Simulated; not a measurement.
# Li2S2Rb2, a composed functional: a self-consistent calculation at fixed positions

Program: an electronic-structure code (development build), plane waves with its own PAW datasets. The cell matches entry 7223669 of the Crystallography Open Database, at 0.978 times its volume per atom.

## Input

Lengths are in Å, energies in eV and positions fractional. Keys for the starting density, mixing and convergence are left out.

```yaml
crystal:
  lattice:
    - [4.391883, 0.0, 0.0]
    - [0.0, 4.391883, 0.0]
    - [0.0, 0.0, 7.20233]
  atoms:
    - { symbol: Li, position: [0.0, 0.0, 0.0] }
    - { symbol: Li, position: [0.5, 0.5, 0.0] }
    - { symbol: S, position: [0.0, 0.5, 0.1798] }
    - { symbol: S, position: [0.5, 0.0, 0.8202] }
    - { symbol: Rb, position: [0.0, 0.5, 0.6576] }
    - { symbol: Rb, position: [0.5, 0.0, 0.3424] }
kpoints:
  mp_grid: { grid: [3, 3, 2], shift: [0, 0, 0] }
magnetization:
  spin_polarized: false
scf:
  occupations: { method: fermi_dirac }
hamiltonian:
  pseudopotentials: { kind: paw }
  xc: { exchange: pbesol, correlation: pbesol, exx: { coeff: 0.438 } }
basis:
  ecutwfc: 420
```

## Result

The hybrid ran on the mesh above. Its free energy and density were then corrected to a 4×4×3 mesh, by adding the change that a PBEsol run showed between the two meshes.

- Free energy: -8698.3174 eV per cell, -1449.7196 eV per atom (its zero depends on the PAW datasets)
- Valence electrons: 36
- k-points at the start of the run: 6
- Spin: not polarised

Electrons near each atom are the smooth valence density's integral over a sphere (radii in Å: Li 1.40, S 1.32, Rb 1.40). The spheres may overlap, only waves up to 11 Å⁻¹ are summed, and the values aren't ionic charges.

| Atom | Electrons |
|---|---|
| Li 1 | 2.76 |
| Li 2 | 2.76 |
| S 3 | 5.34 |
| S 4 | 5.34 |
| Rb 5 | 7.48 |
| Rb 6 | 7.48 |

Long-wave Fourier components of the smooth valence density, as its integral over the cell times exp(-iG·r), in electrons:

| h k l | d, Å | Re | Im |
|---|---|---|---|
| 0 0 1 | 7.202 | 1.65 | 0.00 |
| 0 1 1 | 3.750 | 0.00 | -2.02 |
| 0 1 -1 | 3.750 | 0.00 | 2.02 |
| 1 0 1 | 3.750 | 0.00 | 2.02 |
| 1 0 -1 | 3.750 | 0.00 | -2.02 |
| 0 0 2 | 3.601 | -4.65 | 0.00 |
| 1 1 0 | 3.106 | -10.7 | 0.00 |
| 1 -1 0 | 3.106 | -10.7 | 0.00 |
| 1 1 1 | 2.852 | 5.89 | 0.00 |
| 1 1 -1 | 2.852 | 5.89 | 0.00 |
| 1 -1 1 | 2.852 | 5.89 | 0.00 |
| 1 -1 -1 | 2.852 | 5.89 | 0.00 |
| 0 1 2 | 2.785 | 0.00 | 10.4 |
| 0 1 -2 | 2.785 | 0.00 | -10.4 |

This state isn't known to be the ground state.
